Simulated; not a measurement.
# TmRh2Ge2, PBE: a self-consistent calculation at fixed positions

Program: an electronic-structure code (development build), plane waves with its own PAW datasets. The cell is strained, with displaced atoms. It was generated, and needn't be a real material.

## Input

Lengths are in Å, energies in eV and positions fractional. Keys for the starting density, mixing and convergence are left out.

```yaml
crystal:
  lattice:
    - [-0.022033, 4.136593, 0.108016]
    - [3.991085, -0.022033, -0.071904]
    - [2.074154, 1.922638, -4.764528]
  symmetry: { detect: false, time_reversal: true }
  atoms:
    - { symbol: Tm, position: [0.011884, 0.079555, 0.966855], spin: 2.0 }
    - { symbol: Rh, position: [0.763346, 0.222384, 0.534468], spin: 1.0 }
    - { symbol: Rh, position: [0.244832, 0.795688, 0.535466], spin: 1.0 }
    - { symbol: Ge, position: [0.36551, 0.376164, 0.243171] }
    - { symbol: Ge, position: [0.618439, 0.644321, 0.732588] }
kpoints:
  mp_grid: { grid: [5, 5, 4], shift: [0.0, 0.0, 0.0] }
magnetization:
  spin_polarized: true
scf:
  occupations: { method: tetrahedron }
  lower_state_search: "off"
hamiltonian:
  pseudopotentials: { kind: paw }
  xc: pbe
basis:
  ecutwfc: 420
```

## Result

- Free energy: -34308.4267 eV per cell, -6861.6853 eV per atom (its zero depends on the PAW datasets)
- Valence electrons: 85
- k-points at the start of the run: 51
- Spin: collinear
- Total spin moment of the cell: about 1.4 μB

Electrons near each atom are the smooth valence density's integral over a sphere (radii in Å: Tm 1.40, Rh 1.40, Ge 1.40). The spheres may overlap, only waves up to 11 Å⁻¹ are summed, and the values aren't ionic charges. The spin moments are the program's own, from other spheres that don't overlap.

| Atom | Electrons | Spin moment, μB |
|---|---|---|
| Tm 1 | 20.97 | 1.39 |
| Rh 2 | 16.92 | 0.01 |
| Rh 3 | 16.94 | 0.01 |
| Ge 4 | 13.58 | 0.00 |
| Ge 5 | 14.34 | 0.00 |

Long-wave Fourier components of the smooth valence density, as its integral over the cell times exp(-iG·r), in electrons:

| h k l | d, Å | Re | Im |
|---|---|---|---|
| 0 0 1 | 4.775 | -9.29 | 10.1 |
| 1 0 0 | 3.869 | 3.94 | -2.15 |
| 0 1 1 | 3.729 | -4.41 | -3.67 |
| 1 0 1 | 3.720 | 1.31 | 0.81 |
| 0 1 0 | 3.634 | 6.72 | -7.76 |
| 1 -1 0 | 2.883 | 12.8 | 7.93 |
| 1 1 1 | 2.857 | 13.6 | 1.78 |
| 1 0 -1 | 2.590 | 25.7 | -4.55 |
| 1 -1 -1 | 2.541 | 31.1 | 7.38 |
| 0 1 2 | 2.533 | 30.2 | -2.14 |
| 1 1 0 | 2.464 | 27.8 | -8.97 |
| 1 0 2 | 2.458 | 26.3 | 6.77 |
| 0 1 -1 | 2.445 | 19.4 | -11.4 |
| 1 1 2 | 2.439 | 28.4 | -10.7 |

This state isn't known to be the ground state. An open f shell has many self-consistent states, and a run often ends in a higher one.
